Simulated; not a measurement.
# Ti3NF3, PBE with spin-orbit coupling: a self-consistent calculation at fixed positions

Program: an electronic-structure code (development build), plane waves with its own PAW datasets. The cell is a known structure type with other elements put in, at an estimated volume. It was generated, and needn't be a real material.

## Input

Lengths are in Å, energies in eV and positions fractional. Keys for the starting density, mixing and convergence are left out.

```yaml
crystal:
  lattice:
    - [4.209437, 0.0, 0.0]
    - [0.0, 4.209437, 0.0]
    - [0.0, 0.0, 4.209437]
  atoms:
    - { symbol: Ti, position: [0.0, 0.5, 0.5], spin: 1, spin_axis: [0.0, 0.0, 1.0] }
    - { symbol: Ti, position: [0.5, 0.0, 0.5], spin: -1, spin_axis: [0.0, 0.0, 1.0] }
    - { symbol: Ti, position: [0.5, 0.5, 0.0], spin: 1, spin_axis: [0.0, 0.0, 1.0] }
    - { symbol: "N", position: [0.5, 0.5, 0.5] }
    - { symbol: F, position: [0.5, 0.0, 0.0] }
    - { symbol: F, position: [0.0, 0.5, 0.0] }
    - { symbol: F, position: [0.0, 0.0, 0.5] }
kpoints:
  mp_grid: { grid: [4, 4, 4], shift: [0.5, 0.5, 0.5] }
magnetization:
  noncollinear: true
  spin_orbit: true
scf:
  occupations: { method: fermi_dirac, width: 0.0182 }
hamiltonian:
  pseudopotentials: { kind: paw_fr }
  xc: pbe
basis:
  ecutwfc: 420
```

## Result

- Free energy: -10313.5681 eV per cell, -1473.3669 eV per atom (its zero depends on the PAW datasets)
- Energy extrapolated to zero smearing: -10313.5657 eV per cell
- Valence electrons: 62
- k-points at the start of the run: 8
- Spin: spinor wavefunctions
- Total spin moment of the cell: about (0.0, 0.0, 0.6) μB

Electrons near each atom are the smooth valence density's integral over a sphere (radii in Å: Ti 1.40, N 1.02, F 0.96). The spheres may overlap, only waves up to 11 Å⁻¹ are summed, and the values aren't ionic charges. The spin moments are the program's own, under a smooth weight round each atom that overlaps its neighbours', so an atom can show some of a neighbour's spin and they needn't add up to the total.

| Atom | Electrons | Spin moment (x, y, z), μB |
|---|---|---|
| Ti 1 | 11.48 | 0.00, 0.00, 0.61 |
| Ti 2 | 11.49 | 0.00, 0.00, -0.81 |
| Ti 3 | 11.48 | 0.00, 0.00, 0.61 |
| N 4 | 5.08 | 0.00, 0.00, 0.00 |
| F 5 | 6.79 | 0.00, 0.00, -0.02 |
| F 6 | 6.79 | 0.00, 0.00, 0.17 |
| F 7 | 6.79 | 0.00, 0.00, -0.02 |

Long-wave Fourier components of the smooth valence density, as its integral over the cell times exp(-iG·r), in electrons:

| h k l | d, Å | Re | Im |
|---|---|---|---|
| 0 0 1 | 4.209 | -7.28 | 0.00 |
| 0 1 0 | 4.209 | -7.24 | 0.00 |
| 1 0 0 | 4.209 | -7.28 | 0.00 |
| 0 1 1 | 2.977 | -9.17 | 0.00 |
| 0 1 -1 | 2.977 | -9.17 | 0.00 |
| 1 0 1 | 2.977 | -9.17 | 0.00 |
| 1 0 -1 | 2.977 | -9.17 | 0.00 |
| 1 1 0 | 2.977 | -9.17 | 0.00 |
| 1 -1 0 | 2.977 | -9.17 | 0.00 |
| 1 1 1 | 2.430 | 1.35 | 0.00 |
| 1 1 -1 | 2.430 | 1.35 | 0.00 |
| 1 -1 1 | 2.430 | 1.35 | 0.00 |
| 1 -1 -1 | 2.430 | 1.35 | 0.00 |
| 0 0 2 | 2.105 | 30.5 | 0.00 |

A later search on this cell and these settings reached a state 1.3 meV per atom lower, so the state above isn't the ground state.
